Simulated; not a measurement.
# SrVO3, PBE with spin-orbit coupling: a self-consistent calculation at fixed positions

Program: an electronic-structure code (development build), plane waves with its own PAW datasets. The cell is a known structure type with other elements put in, at an estimated volume. It was generated, and needn't be a real material.

## Input

Lengths are in Å, energies in eV and positions fractional. Keys for the starting density, mixing and convergence are left out.

```yaml
crystal:
  lattice:
    - [3.904879, 0.0, 0.0]
    - [0.0, 3.904879, 0.0]
    - [0.0, 0.0, 3.904879]
  atoms:
    - { symbol: Sr, position: [0.0, 0.0, 0.0] }
    - { symbol: V, position: [0.5, 0.5, 0.5], spin: 2, spin_axis: [1.0, 0.0, 0.0] }
    - { symbol: O, position: [0.5, 0.5, 0.0] }
    - { symbol: O, position: [0.0, 0.5, 0.5] }
    - { symbol: O, position: [0.5, 0.0, 0.5] }
kpoints:
  mp_grid: { grid: [5, 5, 5], shift: [0.5, 0.5, 0.5] }
magnetization:
  noncollinear: true
  spin_orbit: true
scf:
  occupations: { method: fermi_dirac }
hamiltonian:
  pseudopotentials: { kind: paw_fr }
  xc: pbe
basis:
  ecutwfc: 420
```

## Result

- Free energy: -8165.9956 eV per cell, -1633.1991 eV per atom (its zero depends on the PAW datasets)
- Energy extrapolated to zero smearing: -8165.9820 eV per cell
- Valence electrons: 41
- k-points at the start of the run: 18
- Spin: spinor wavefunctions, with every site's spin moment under 0.01 μB

Electrons near each atom are the smooth valence density's integral over a sphere (radii in Å: Sr 1.40, V 1.40, O 0.95). The spheres may overlap, only waves up to 11 Å⁻¹ are summed, and the values aren't ionic charges.

| Atom | Electrons |
|---|---|
| Sr 1 | 8.06 |
| V 2 | 13.21 |
| O 3 | 5.70 |
| O 4 | 5.70 |
| O 5 | 5.70 |

Long-wave Fourier components of the smooth valence density, as its integral over the cell times exp(-iG·r), in electrons:

| h k l | d, Å | Re | Im |
|---|---|---|---|
| 0 0 1 | 3.905 | -8.66 | 0.00 |
| 0 1 0 | 3.905 | -8.66 | 0.00 |
| 1 0 0 | 3.905 | -8.66 | 0.00 |
| 0 1 1 | 2.761 | 7.61 | 0.00 |
| 0 1 -1 | 2.761 | 7.61 | 0.00 |
| 1 0 1 | 2.761 | 7.61 | 0.00 |
| 1 0 -1 | 2.761 | 7.61 | 0.00 |
| 1 1 0 | 2.761 | 7.61 | 0.00 |
| 1 -1 0 | 2.761 | 7.61 | 0.00 |
| 1 1 1 | 2.255 | 7.14 | 0.00 |
| 1 1 -1 | 2.255 | 7.14 | 0.00 |
| 1 -1 1 | 2.255 | 7.14 | 0.00 |
| 1 -1 -1 | 2.255 | 7.14 | 0.00 |
| 0 0 2 | 1.952 | 16.4 | 0.00 |

This state isn't known to be the ground state.
